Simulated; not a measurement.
# Se2CrNi, r2SCAN: a self-consistent calculation at fixed positions

Program: an electronic-structure code (development build), plane waves with its own PAW datasets. The cell is a known structure type with other elements put in, at an estimated volume. It was generated, and needn't be a real material.

## Input

Lengths are in Å, energies in eV and positions fractional. Keys for the starting density, mixing and convergence are left out.

```yaml
crystal:
  lattice:
    - [3.663979, 0.0, 0.0]
    - [-1.831989, 3.173102, 0.0]
    - [-1.831989, 1.057701, 6.45782]
  atoms:
    - { symbol: Se, position: [0.0, 0.0, 0.0] }
    - { symbol: Se, position: [0.13, 0.87, 0.39] }
    - { symbol: Cr, position: [0.74, 0.26, 0.22] }
    - { symbol: Ni, position: [0.26, 0.74, 0.78] }
kpoints:
  mp_grid: { grid: [6, 6, 3], shift: [0.5, 0.5, 0.5] }
magnetization:
  spin_polarized: false
scf:
  occupations: { method: fermi_dirac }
  lower_state_search: "off"
hamiltonian:
  pseudopotentials: { kind: paw }
  xc: r2scan
basis:
  ecutwfc: 500
```

## Result

- Free energy: -20182.8773 eV per cell, -5045.7193 eV per atom (its zero depends on the PAW datasets)
- Energy extrapolated to zero smearing: -20182.7959 eV per cell
- Valence electrons: 64
- k-points at the start of the run: 33
- Spin: not polarised

Electrons near each atom are the smooth valence density's integral over a sphere (radii in Å: Se 1.40, Cr 1.40, Ni 1.38). The spheres may overlap, only waves up to 11 Å⁻¹ are summed, and the values aren't ionic charges.

| Atom | Electrons |
|---|---|
| Se 1 | 15.29 |
| Se 2 | 15.37 |
| Cr 3 | 13.60 |
| Ni 4 | 17.29 |

Long-wave Fourier components of the smooth valence density, as its integral over the cell times exp(-iG·r), in electrons:

| h k l | d, Å | Re | Im |
|---|---|---|---|
| 0 0 1 | 6.458 | 8.78 | -5.14 |
| 0 0 2 | 3.229 | -8.71 | 12.8 |
| 0 1 0 | 3.131 | 17.4 | 12.3 |
| 1 0 0 | 3.131 | 17.4 | -12.3 |
| 1 -1 -1 | 3.131 | 17.4 | 12.3 |
| 0 1 1 | 3.015 | -12.7 | -10.3 |
| 1 0 -1 | 3.015 | -12.7 | 10.3 |
| 1 -1 0 | 3.015 | -12.7 | -10.3 |
| 0 1 -1 | 2.654 | 20.8 | -0.17 |
| 1 0 1 | 2.654 | 20.8 | 0.17 |
| 1 -1 -2 | 2.654 | 20.8 | -0.17 |
| 0 1 2 | 2.455 | -2.41 | 3.60 |
| 1 0 -2 | 2.455 | -2.41 | -3.60 |
| 1 -1 1 | 2.455 | -2.42 | 3.60 |

This state isn't known to be the ground state.
